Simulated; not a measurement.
# LaSi6, PBE0: a self-consistent calculation at fixed positions

Program: an electronic-structure code (development build), plane waves with its own PAW datasets. The cell is a known structure type with other elements put in, at an estimated volume. It was generated, and needn't be a real material.

## Input

Lengths are in Å, energies in eV and positions fractional. Keys for the starting density, mixing and convergence are left out.

```yaml
crystal:
  lattice:
    - [4.997015, 0.0, 0.0]
    - [0.0, 4.997015, 0.0]
    - [0.0, 0.0, 4.997015]
  atoms:
    - { symbol: La, position: [0.0, 0.0, 0.0] }
    - { symbol: Si, position: [0.5, 0.5, 0.2021] }
    - { symbol: Si, position: [0.5, 0.5, 0.7979] }
    - { symbol: Si, position: [0.2021, 0.5, 0.5] }
    - { symbol: Si, position: [0.7979, 0.5, 0.5] }
    - { symbol: Si, position: [0.5, 0.2021, 0.5] }
    - { symbol: Si, position: [0.5, 0.7979, 0.5] }
kpoints:
  mp_grid: { grid: [2, 2, 2], shift: [0, 0, 0] }
magnetization:
  spin_polarized: false
scf:
  occupations: { method: fermi_dirac }
hamiltonian:
  pseudopotentials: { kind: paw }
  xc: pbe0
basis:
  ecutwfc: 420
```

## Result

The hybrid ran on the mesh above. Its free energy and density were then corrected to a 4×4×4 mesh, by adding the change that a PBE run showed between the two meshes.

- Free energy: -10060.5375 eV per cell, -1437.2196 eV per atom (its zero depends on the PAW datasets)
- Valence electrons: 35
- k-points at the start of the run: 4
- Spin: not polarised

Electrons near each atom are the smooth valence density's integral over a sphere (radii in Å: La 1.40, Si 1.40). The spheres may overlap, only waves up to 11 Å⁻¹ are summed, and the values aren't ionic charges.

| Atom | Electrons |
|---|---|
| La 1 | 8.00 |
| Si 2 | 4.80 |
| Si 3 | 4.80 |
| Si 4 | 4.80 |
| Si 5 | 4.80 |
| Si 6 | 4.80 |
| Si 7 | 4.80 |

Long-wave Fourier components of the smooth valence density, as its integral over the cell times exp(-iG·r), in electrons:

| h k l | d, Å | Re | Im |
|---|---|---|---|
| 0 0 1 | 4.997 | -1.71 | 0.00 |
| 0 1 0 | 4.997 | -1.71 | 0.00 |
| 1 0 0 | 4.997 | -1.71 | 0.00 |
| 0 1 1 | 3.533 | 6.35 | 0.00 |
| 0 1 -1 | 3.533 | 6.35 | 0.00 |
| 1 0 1 | 3.533 | 6.35 | 0.00 |
| 1 0 -1 | 3.533 | 6.35 | 0.00 |
| 1 1 0 | 3.533 | 6.35 | 0.00 |
| 1 -1 0 | 3.533 | 6.35 | 0.00 |
| 1 1 1 | 2.885 | 5.22 | 0.00 |
| 1 1 -1 | 2.885 | 5.22 | 0.00 |
| 1 -1 1 | 2.885 | 5.22 | 0.00 |
| 1 -1 -1 | 2.885 | 5.22 | 0.00 |
| 0 0 2 | 2.498 | 4.35 | 0.00 |

This state isn't known to be the ground state.
